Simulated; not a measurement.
# Tl4Y2S4, a composed functional: a self-consistent calculation at fixed positions

Program: an electronic-structure code (development build), plane waves with its own PAW datasets. The cell is a known structure type with other elements put in, then strained and with its atoms displaced. It was generated, and needn't be a real material.

## Input

Lengths are in Å, energies in eV and positions fractional. Keys for the starting density, mixing and convergence are left out.

```yaml
crystal:
  lattice:
    - [4.26058, 0.011182, -0.016743]
    - [0.022159, 8.653232, 0.010628]
    - [-2.06948, 0.002988, 6.718452]
  atoms:
    - { symbol: Tl, position: [0.588519, 0.201233, 0.401167] }
    - { symbol: Tl, position: [0.334529, 0.641109, 0.125047] }
    - { symbol: Tl, position: [0.423388, 0.847782, 0.580061] }
    - { symbol: Tl, position: [0.659183, 0.379498, 0.94313] }
    - { symbol: "Y", position: [0.98046, 0.976678, 0.005034] }
    - { symbol: "Y", position: [0.028747, 0.506993, 0.492115] }
    - { symbol: S, position: [0.222666, 0.355747, 0.242061] }
    - { symbol: S, position: [0.844349, 0.883881, 0.316166] }
    - { symbol: S, position: [0.750431, 0.606535, 0.76619] }
    - { symbol: S, position: [0.24594, 0.13579, 0.74699] }
kpoints:
  mp_grid: { grid: [5, 2, 3], shift: [0.0, 0.5, 0.0] }
magnetization:
  spin_polarized: false
scf:
  occupations: { method: fermi_dirac }
  lower_state_search: "off"
hamiltonian:
  pseudopotentials: { kind: paw }
  xc: { exchange: { slater: 0.2, pbe: 0.8 }, correlation: lyp }
basis:
  ecutwfc: 420
```

## Result

- Free energy: -56612.5357 eV per cell, -5661.2536 eV per atom (its zero depends on the PAW datasets)
- Energy extrapolated to zero smearing: -56612.4462 eV per cell
- Valence electrons: 98
- k-points at the start of the run: 15
- Spin: not polarised

Electrons near each atom are the smooth valence density's integral over a sphere (radii in Å: Tl 1.40, Y 1.40, S 1.32). The spheres may overlap, only waves up to 11 Å⁻¹ are summed, and the values aren't ionic charges.

| Atom | Electrons |
|---|---|
| Tl 1 | 11.62 |
| Tl 2 | 11.35 |
| Tl 3 | 11.37 |
| Tl 4 | 11.43 |
| Y 5 | 8.79 |
| Y 6 | 8.90 |
| S 7 | 5.80 |
| S 8 | 5.33 |
| S 9 | 5.44 |
| S 10 | 5.22 |

Long-wave Fourier components of the smooth valence density, as its integral over the cell times exp(-iG·r), in electrons:

| h k l | d, Å | Re | Im |
|---|---|---|---|
| 0 1 0 | 8.653 | -5.75 | -0.11 |
| 0 0 1 | 6.710 | -1.94 | -5.40 |
| 0 1 1 | 5.309 | -6.88 | 1.76 |
| 0 1 -1 | 5.296 | -3.50 | -2.97 |
| 0 2 0 | 4.327 | 1.89 | 4.98 |
| 1 0 0 | 4.067 | -8.28 | -0.55 |
| 1 0 -1 | 4.055 | 8.70 | 3.40 |
| 1 1 0 | 3.689 | 8.88 | 2.17 |
| 1 1 -1 | 3.678 | 4.40 | 4.38 |
| 1 -1 0 | 3.672 | -7.48 | -2.73 |
| 1 -1 -1 | 3.666 | 7.81 | -3.79 |
| 0 2 1 | 3.640 | 5.20 | 4.20 |
| 0 2 -1 | 3.632 | 8.23 | -4.26 |
| 0 0 2 | 3.355 | 12.6 | 0.86 |

This state isn't known to be the ground state.
